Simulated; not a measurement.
# Pt4Si4Yb2, PBE: a self-consistent calculation at fixed positions

Program: an electronic-structure code (development build), plane waves with its own PAW datasets. The cell matches entry 1538211 of the Crystallography Open Database, at 0.985 times its volume per atom.

## Input

Lengths are in Å, energies in eV and positions fractional. Keys for the starting density, mixing and convergence are left out.

```yaml
crystal:
  lattice:
    - [-2.05073407, 2.05073407, 4.92975158]
    - [2.05073407, -2.05073407, 4.92975158]
    - [4.10146815, 4.10146815, -9.85950317]
  atoms:
    - { symbol: Pt, position: [0.75, 0.25, 0.25] }
    - { symbol: Pt, position: [0.75, 0.25, 0.75] }
    - { symbol: Pt, position: [0.25, 0.75, 0.25] }
    - { symbol: Pt, position: [0.25, 0.75, 0.75] }
    - { symbol: Si, position: [0.375, 0.375, 0.0] }
    - { symbol: Si, position: [0.375, 0.375, 0.5] }
    - { symbol: Si, position: [0.625, 0.625, 0.0] }
    - { symbol: Si, position: [0.625, 0.625, 0.5] }
    - { symbol: Yb, position: [0.0, 0.0, 0.0] }
    - { symbol: Yb, position: [0.0, 0.0, 0.5] }
kpoints:
  mp_grid: { grid: [5, 5, 3], shift: [0.5, 0.5, 0.5] }
magnetization:
  spin_polarized: true
scf:
  occupations: { method: fermi_dirac }
hamiltonian:
  pseudopotentials: { kind: paw }
  xc: pbe
basis:
  ecutwfc: 420
```

## Result

- Free energy: -80234.3620 eV per cell, -8023.4362 eV per atom (its zero depends on the PAW datasets)
- Energy extrapolated to zero smearing: -80234.2017 eV per cell
- Valence electrons: 136
- k-points at the start of the run: 24
- Spin: collinear, with every site's spin moment under 0.01 μB

Electrons near each atom are the smooth valence density's integral over a sphere (radii in Å: Pt 1.40, Si 1.40, Yb 1.40). The spheres may overlap, only waves up to 11 Å⁻¹ are summed, and the values aren't ionic charges.

| Atom | Electrons |
|---|---|
| Pt 1 | 17.37 |
| Pt 2 | 17.37 |
| Pt 3 | 17.37 |
| Pt 4 | 17.37 |
| Si 5 | 3.99 |
| Si 6 | 3.99 |
| Si 7 | 3.99 |
| Si 8 | 3.99 |
| Yb 9 | 22.06 |
| Yb 10 | 22.06 |

Long-wave Fourier components of the smooth valence density, as its integral over the cell times exp(-iG·r), in electrons:

| h k l | d, Å | Re | Im |
|---|---|---|---|
| 1 1 -2 | 4.930 | -18.2 | 0.00 |
| 0 1 0 | 3.787 | 31.9 | 0.00 |
| 0 1 -2 | 3.787 | 31.9 | 0.00 |
| 1 0 -2 | 3.787 | 31.9 | 0.00 |
| 1 0 0 | 3.787 | 31.9 | 0.00 |
| 0 0 2 | 2.900 | -6.11 | 0.00 |
| 1 -1 0 | 2.900 | -6.10 | 0.00 |
| 1 2 -4 | 2.565 | 31.3 | 0.00 |
| 1 2 -2 | 2.565 | 31.3 | 0.00 |
| 2 1 -4 | 2.565 | 31.3 | 0.00 |
| 2 1 -2 | 2.565 | 31.3 | 0.00 |
| 1 1 0 | 2.500 | 64.6 | 0.00 |
| 1 1 -4 | 2.500 | 64.6 | 0.00 |
| 0 2 -2 | 2.500 | 64.6 | 0.00 |

This state isn't known to be the ground state.
